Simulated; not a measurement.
# Ni2Se2Tl, PBE with spin-orbit coupling: a self-consistent calculation at fixed positions

Program: an electronic-structure code (development build), plane waves with its own PAW datasets. The cell is a known structure type with other elements put in, at an estimated volume. It was generated, and needn't be a real material.

## Input

Lengths are in Å, energies in eV and positions fractional. Keys for the starting density, mixing and convergence are left out.

```yaml
crystal:
  lattice:
    - [0.0, 3.955956, 0.0]
    - [3.955956, 0.0, 0.0]
    - [1.977978, 1.977978, -6.661071]
  atoms:
    - { symbol: Ni, position: [0.75, 0.25, 0.5] }
    - { symbol: Ni, position: [0.25, 0.75, 0.5] }
    - { symbol: Se, position: [0.36, 0.36, 0.28] }
    - { symbol: Se, position: [0.64, 0.64, 0.72] }
    - { symbol: Tl, position: [0.0, 0.0, 0.0] }
kpoints:
  mp_grid: { grid: [5, 5, 3], shift: [0.5, 0.5, 0.0] }
magnetization:
  noncollinear: true
  spin_orbit: true
scf:
  occupations: { method: fermi_dirac, width: 0.0211 }
hamiltonian:
  pseudopotentials: { kind: paw_fr }
  xc: pbe
basis:
  ecutwfc: 420
```

## Result

- Free energy: -34099.4891 eV per cell, -6819.8978 eV per atom (its zero depends on the PAW datasets)
- Energy extrapolated to zero smearing: -34099.4825 eV per cell
- Valence electrons: 81
- k-points at the start of the run: 24
- Spin: spinor wavefunctions, with every site's spin moment under 0.01 μB

Electrons near each atom are the smooth valence density's integral over a sphere (radii in Å: Ni 1.38, Se 1.40, Tl 1.40). The spheres may overlap, only waves up to 11 Å⁻¹ are summed, and the values aren't ionic charges.

| Atom | Electrons |
|---|---|
| Ni 1 | 17.51 |
| Ni 2 | 17.51 |
| Se 3 | 15.03 |
| Se 4 | 15.03 |
| Tl 5 | 11.18 |

Long-wave Fourier components of the smooth valence density, as the integral over the cell of the density times exp(-iG·r), in electrons:

| h k l | d, Å | Re | Im |
|---|---|---|---|
| 0 0 1 | 6.661 | -28.0 | 0.00 |
| 0 1 0 | 3.792 | -7.24 | 0.00 |
| 0 1 1 | 3.792 | -7.24 | 0.00 |
| 1 0 0 | 3.792 | -7.24 | 0.00 |
| 1 0 1 | 3.792 | -7.24 | 0.00 |
| 0 0 2 | 3.330 | 14.6 | 0.00 |
| 0 1 2 | 2.954 | 25.6 | 0.00 |
| 0 1 -1 | 2.954 | 25.6 | 0.00 |
| 1 0 2 | 2.954 | 25.6 | 0.00 |
| 1 0 -1 | 2.954 | 25.6 | 0.00 |
| 1 1 1 | 2.797 | 0.85 | 0.00 |
| 1 -1 0 | 2.797 | 0.85 | 0.00 |
| 1 1 0 | 2.579 | 27.2 | 0.00 |
| 1 1 2 | 2.579 | 27.2 | 0.00 |

A later search on this cell and these settings reached a state 2.4 meV per atom lower, so the state above isn't the ground state.
